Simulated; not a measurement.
# Cl4Bi2Ag2S2, a composed functional: a self-consistent calculation at fixed positions

Program: an electronic-structure code (development build), plane waves with its own PAW datasets. The cell matches entry 1509234 of the Crystallography Open Database, at 1.002 times its volume per atom.

## Input

Lengths are in Å, energies in eV and positions fractional. Keys for the starting density, mixing and convergence are left out.

```yaml
crystal:
  lattice:
    - [3.973612, 0.0, 0.0]
    - [1.986806, -6.860509, 0.0]
    - [0.0, 0.0, -8.829803]
  atoms:
    - { symbol: Cl, position: [0.34378, 0.31244, 0.43785] }
    - { symbol: Cl, position: [0.65622, 0.68756, 0.93785] }
    - { symbol: Cl, position: [0.65622, 0.68756, 0.56215] }
    - { symbol: Cl, position: [0.34378, 0.31244, 0.06215] }
    - { symbol: Bi, position: [0.29152, 0.41696, 0.75] }
    - { symbol: Bi, position: [0.70848, 0.58304, 0.25] }
    - { symbol: Ag, position: [0.0, 0.0, 0.5] }
    - { symbol: Ag, position: [0.0, 0.0, 0.0] }
    - { symbol: S, position: [0.91903, 0.16194, 0.75] }
    - { symbol: S, position: [0.08097, 0.83806, 0.25] }
kpoints:
  mp_grid: { grid: [5, 3, 2], shift: [0.0, 0.0, 0.0] }
magnetization:
  spin_polarized: false
scf:
  occupations: { method: fermi_dirac }
  lower_state_search: "off"
hamiltonian:
  pseudopotentials: { kind: paw }
  xc: { exchange: r2scan, correlation: pbe }
basis:
  ecutwfc: 500
```

## Result

- Free energy: -46179.6843 eV per cell, -4617.9684 eV per atom (its zero depends on the PAW datasets)
- Energy extrapolated to zero smearing: -46179.6843 eV per cell
- Valence electrons: 108
- k-points at the start of the run: 16
- Spin: not polarised

Electrons near each atom are the smooth valence density's integral over a sphere (radii in Å: Cl 1.28, Bi 1.40, Ag 1.40, S 1.32). The spheres may overlap, only waves up to 11 Å⁻¹ are summed, and the values aren't ionic charges.

| Atom | Electrons |
|---|---|
| Cl 1 | 6.22 |
| Cl 2 | 6.22 |
| Cl 3 | 6.22 |
| Cl 4 | 6.22 |
| Bi 5 | 12.51 |
| Bi 6 | 12.51 |
| Ag 7 | 17.97 |
| Ag 8 | 17.97 |
| S 9 | 5.43 |
| S 10 | 5.43 |

Long-wave Fourier components of the smooth valence density, as its integral over the cell times exp(-iG·r), in electrons:

| h k l | d, Å | Re | Im |
|---|---|---|---|
| 0 1 0 | 6.861 | 8.59 | 0.00 |
| 0 1 1 | 5.418 | 11.6 | 0.00 |
| 0 1 -1 | 5.418 | -11.6 | 0.00 |
| 0 0 2 | 4.415 | 16.3 | 0.00 |
| 1 0 0 | 3.817 | 20.4 | 0.00 |
| 1 1 0 | 3.817 | 20.4 | 0.00 |
| 0 1 2 | 3.713 | 36.5 | 0.00 |
| 0 1 -2 | 3.713 | 36.5 | 0.00 |
| 1 0 1 | 3.503 | 8.73 | 0.00 |
| 1 0 -1 | 3.503 | -8.73 | 0.00 |
| 1 1 1 | 3.503 | -8.73 | 0.00 |
| 1 1 -1 | 3.503 | 8.73 | 0.00 |
| 0 2 0 | 3.430 | 21.8 | 0.00 |
| 0 2 1 | 3.197 | -5.05 | 0.00 |

This state isn't known to be the ground state.
